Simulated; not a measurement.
# Na4Au2Sb2, a composed functional: a self-consistent calculation at fixed positions

Program: an electronic-structure code (development build), plane waves with its own PAW datasets. The cell is a known structure type with other elements put in, then strained and with its atoms displaced. It was generated, and needn't be a real material.

## Input

Lengths are in Å, energies in eV and positions fractional. Keys for the starting density, mixing and convergence are left out.

```yaml
crystal:
  lattice:
    - [4.774775, 4.075172, -0.045793]
    - [4.777137, -4.077949, -0.028931]
    - [0.046425, 0.012318, -5.932762]
  atoms:
    - { symbol: Na, position: [0.688791, 0.981191, 0.734992] }
    - { symbol: Na, position: [0.348801, 0.048627, 0.258717] }
    - { symbol: Na, position: [0.986459, 0.659923, 0.254198] }
    - { symbol: Na, position: [0.041206, 0.293964, 0.761368] }
    - { symbol: Au, position: [0.527646, 0.489886, 0.009793] }
    - { symbol: Au, position: [0.507929, 0.478935, 0.498501] }
    - { symbol: Sb, position: [0.192088, 0.808439, 0.755049] }
    - { symbol: Sb, position: [0.799936, 0.234461, 0.257035] }
kpoints:
  mp_grid: { grid: [3, 3, 3], shift: [0.0, 0.0, 0.5] }
magnetization:
  spin_polarized: false
scf:
  occupations: { method: fermi_dirac }
  lower_state_search: "off"
hamiltonian:
  pseudopotentials: { kind: paw }
  xc: { exchange: r2scan, correlation: pbe }
basis:
  ecutwfc: 500
```

## Result

- Free energy: -45278.7720 eV per cell, -5659.8465 eV per atom (its zero depends on the PAW datasets)
- Energy extrapolated to zero smearing: -45278.7719 eV per cell
- Valence electrons: 104
- k-points at the start of the run: 14
- Spin: not polarised

Electrons near each atom are the smooth valence density's integral over a sphere (radii in Å: Na 1.40, Au 1.40, Sb 1.40). The spheres may overlap, only waves up to 11 Å⁻¹ are summed, and the values aren't ionic charges.

| Atom | Electrons |
|---|---|
| Na 1 | 8.18 |
| Na 2 | 8.17 |
| Na 3 | 8.19 |
| Na 4 | 8.20 |
| Au 5 | 17.78 |
| Au 6 | 17.79 |
| Sb 7 | 13.05 |
| Sb 8 | 13.21 |

Long-wave Fourier components of the smooth valence density, as the integral over the cell of the density times exp(-iG·r), in electrons:

| h k l | d, Å | Re | Im |
|---|---|---|---|
| 0 1 0 | 6.203 | -18.4 | -6.49 |
| 1 0 0 | 6.199 | -16.6 | 3.46 |
| 0 0 1 | 5.932 | -1.03 | -1.16 |
| 1 1 0 | 4.776 | 36.2 | -1.38 |
| 1 0 1 | 4.315 | 12.3 | 3.46 |
| 0 1 1 | 4.302 | -12.8 | 7.53 |
| 0 1 -1 | 4.272 | 10.5 | -5.04 |
| 1 0 -1 | 4.258 | -10.1 | -2.33 |
| 1 -1 0 | 4.077 | 2.12 | -8.17 |
| 1 1 1 | 3.749 | -0.65 | -1.26 |
| 1 1 -1 | 3.692 | 1.26 | -5.70 |
| 1 -1 1 | 3.366 | -15.5 | 3.53 |
| 1 -1 -1 | 3.353 | 16.3 | -4.90 |
| 0 2 0 | 3.102 | 11.5 | 4.22 |

This state isn't known to be the ground state.
